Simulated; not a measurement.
# Al2TiCu4, a composed functional: a self-consistent calculation at fixed positions

Program: an electronic-structure code (development build), plane waves with its own PAW datasets. The cell is a crystal's, with a point defect. It was generated, and needn't be a real material.

## Input

Lengths are in Å, energies in eV and positions fractional. Keys for the starting density, mixing and convergence are left out.

```yaml
crystal:
  lattice:
    - [-3.09386, -0.007372, 3.1004]
    - [3.095686, -0.001449, 3.102227]
    - [0.005923, 6.200246, -0.00882]
  atoms:
    - { symbol: Al, position: [0.010942, 0.984636, 0.011583] }
    - { symbol: Al, position: [0.538038, 0.421465, 0.520989] }
    - { symbol: Ti, position: [0.987737, 0.989954, 0.488234] }
    - { symbol: Cu, position: [0.955996, 0.487757, 0.290036] }
    - { symbol: Cu, position: [0.486475, 0.029746, 0.74948] }
    - { symbol: Cu, position: [0.954071, 0.473251, 0.739201] }
    - { symbol: Cu, position: [0.477462, 0.977441, 0.242921] }
kpoints:
  mp_grid: { grid: [3, 3, 2], shift: [0, 0, 0] }
magnetization:
  spin_polarized: false
scf:
  occupations: { method: fermi_dirac }
hamiltonian:
  pseudopotentials: { kind: paw }
  xc: { exchange: pbesol, correlation: pbesol, exx: { coeff: 0.086 } }
basis:
  ecutwfc: 420
```

## Result

The hybrid ran on the mesh above. Its free energy and density were then corrected to a 4×4×3 mesh, by adding the change that a PBEsol run showed between the two meshes.

- Free energy: -29895.0661 eV per cell, -4270.7237 eV per atom (its zero depends on the PAW datasets)
- Valence electrons: 94
- k-points at the start of the run: 10
- Spin: not polarised

Electrons near each atom are the smooth valence density's integral over a sphere (radii in Å: Al 1.40, Ti 1.40, Cu 1.40). The spheres may overlap, only waves up to 11 Å⁻¹ are summed, and the values aren't ionic charges.

| Atom | Electrons |
|---|---|
| Al 1 | 1.93 |
| Al 2 | 2.33 |
| Ti 3 | 10.84 |
| Cu 4 | 18.62 |
| Cu 5 | 18.57 |
| Cu 6 | 18.56 |
| Cu 7 | 18.54 |

Long-wave Fourier components of the smooth valence density, as its integral over the cell times exp(-iG·r), in electrons:

| h k l | d, Å | Re | Im |
|---|---|---|---|
| 0 0 1 | 6.200 | -15.2 | -0.13 |
| 0 1 0 | 4.383 | 9.17 | -4.81 |
| 1 0 0 | 4.380 | 8.06 | 6.48 |
| 1 0 -1 | 3.583 | -10.7 | -1.91 |
| 0 1 -1 | 3.580 | -7.69 | 1.82 |
| 0 1 1 | 3.578 | 5.69 | -0.54 |
| 1 0 1 | 3.572 | -13.1 | -2.95 |
| 1 1 0 | 3.101 | -47.5 | -13.1 |
| 0 0 2 | 3.100 | -48.7 | 4.54 |
| 1 -1 0 | 3.095 | -49.7 | -9.13 |
| 1 1 -1 | 2.777 | 0.87 | 1.26 |
| 1 -1 -1 | 2.771 | -5.47 | 1.52 |
| 1 1 1 | 2.771 | -6.75 | -0.34 |
| 1 -1 1 | 2.767 | 0.13 | 0.33 |

This state isn't known to be the ground state.
